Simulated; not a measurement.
# Sb4Os2, r2SCAN: a self-consistent calculation at fixed positions

Program: an electronic-structure code (development build), plane waves with its own PAW datasets. The cell is a slab in vacuum. It was generated, and needn't be a real material.

## Input

Lengths are in Å, energies in eV and positions fractional. Keys for the starting density, mixing and convergence are left out.

```yaml
crystal:
  lattice:
    - [3.247303, 0.0, 0.0]
    - [-0.105001, 5.878114, 0.0]
    - [0.0, 0.0, 19.306902]
  atoms:
    - { symbol: Sb, position: [0.007757, 0.113631, 0.04386] }
    - { symbol: Sb, position: [0.988565, 0.799126, 0.127606] }
    - { symbol: Sb, position: [0.542972, 0.622903, 0.314668] }
    - { symbol: Sb, position: [0.497657, 0.29799, 0.199754] }
    - { symbol: Os, position: [0.971366, 0.964458, 0.253124] }
    - { symbol: Os, position: [0.454897, 0.513769, 0.090691] }
kpoints:
  mp_grid: { grid: [6, 3, 1], shift: [0.0, 0.0, 0.0] }
magnetization:
  spin_polarized: false
scf:
  occupations: { method: gaussian, width: 0.0712 }
  lower_state_search: "off"
hamiltonian:
  pseudopotentials: { kind: paw }
  xc: r2scan
basis:
  ecutwfc: 500
```

## Result

- Free energy: -48786.4353 eV per cell, -8131.0726 eV per atom (its zero depends on the PAW datasets)
- Energy extrapolated to zero smearing: -48786.4300 eV per cell
- Valence electrons: 92
- k-points at the start of the run: 10
- Spin: not polarised

Electrons near each atom are the smooth valence density's integral over a sphere (radii in Å: Sb 1.40, Os 1.40). The spheres may overlap, only waves up to 11 Å⁻¹ are summed, and the values aren't ionic charges.

| Atom | Electrons |
|---|---|
| Sb 1 | 13.21 |
| Sb 2 | 13.68 |
| Sb 3 | 13.05 |
| Sb 4 | 13.26 |
| Os 5 | 14.72 |
| Os 6 | 15.09 |

Long-wave Fourier components of the smooth valence density, as its integral over the cell times exp(-iG·r), in electrons:

| h k l | d, Å | Re | Im |
|---|---|---|---|
| 0 0 1 | 19.307 | 36.2 | -66.5 |
| 0 0 2 | 9.653 | -18.3 | -32.6 |
| 0 0 3 | 6.436 | -0.38 | -6.07 |
| 0 1 0 | 5.878 | 0.30 | 4.76 |
| 0 1 1 | 5.623 | 9.36 | -5.24 |
| 0 1 -1 | 5.623 | -4.03 | -6.49 |
| 0 1 2 | 5.021 | -6.09 | -6.45 |
| 0 1 -2 | 5.021 | 3.12 | -5.73 |
| 0 0 4 | 4.827 | 0.82 | -20.8 |
| 0 1 3 | 4.340 | 4.44 | 13.5 |
| 0 1 -3 | 4.340 | -2.90 | -7.36 |
| 0 0 5 | 3.861 | -15.6 | -11.9 |
| 0 1 4 | 3.730 | 28.7 | -9.27 |
| 0 1 -4 | 3.730 | 7.06 | -19.8 |

This state isn't known to be the ground state.
